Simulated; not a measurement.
# OHg, PBE: a self-consistent calculation at fixed positions

Program: an electronic-structure code (development build), plane waves with its own PAW datasets. The system is an isolated atom, molecule or cluster in a periodic box.

## Input

Lengths are in Å, energies in eV and positions fractional. Keys for the starting density, mixing and convergence are left out.

```yaml
crystal:
  lattice:
    - [10.137611, 0.0, 0.0]
    - [0.0, 6.868683, 0.0]
    - [0.0, 0.0, 8.136969]
  atoms:
    - { symbol: O, position: [0.491015, 0.883063, 0.969166] }
    - { symbol: Hg, position: [0.325671, 0.907463, 0.935522] }
kpoints:
  mp_grid: { grid: [1, 1, 1], shift: [0.0, 0.0, 0.0] }
magnetization:
  spin_polarized: false
scf:
  occupations: { method: fermi_dirac }
  lower_state_search: "off"
hamiltonian:
  pseudopotentials: { kind: paw }
  xc: pbe
basis:
  ecutwfc: 420
```

## Result

- Free energy: -14375.2312 eV per cell, -7187.6156 eV per atom (its zero depends on the PAW datasets)
- Energy extrapolated to zero smearing: -14375.2280 eV per cell
- Valence electrons: 26
- k-points at the start of the run: 1
- Spin: not polarised

Electrons near each atom are the smooth valence density's integral over a sphere (radii in Å: O 0.95, Hg 1.40). The spheres may overlap, only waves up to 11 Å⁻¹ are summed, and the values aren't ionic charges.

| Atom | Electrons |
|---|---|
| O 1 | 5.66 |
| Hg 2 | 19.02 |

Long-wave Fourier components of the smooth valence density, as its integral over the cell times exp(-iG·r), in electrons:

| h k l | d, Å | Re | Im |
|---|---|---|---|
| 1 0 0 | 10.138 | -14.8 | -17.0 |
| 0 0 1 | 8.137 | 22.7 | 8.35 |
| 0 1 0 | 6.869 | 19.2 | 13.7 |
| 1 0 1 | 6.346 | -6.98 | -18.9 |
| 1 0 -1 | 6.346 | -19.3 | -10.3 |
| 1 1 0 | 5.686 | -2.26 | -21.0 |
| 1 -1 0 | 5.686 | -19.4 | -4.74 |
| 0 1 1 | 5.249 | 12.5 | 18.4 |
| 0 1 -1 | 5.249 | 21.2 | 5.82 |
| 2 0 0 | 5.069 | -4.00 | 14.1 |
| 1 1 1 | 4.661 | 4.79 | -18.5 |
| 1 1 -1 | 4.661 | -9.21 | -18.3 |
| 1 -1 1 | 4.661 | -14.6 | -10.2 |
| 1 -1 -1 | 4.661 | -19.4 | 2.45 |

This state isn't known to be the ground state.
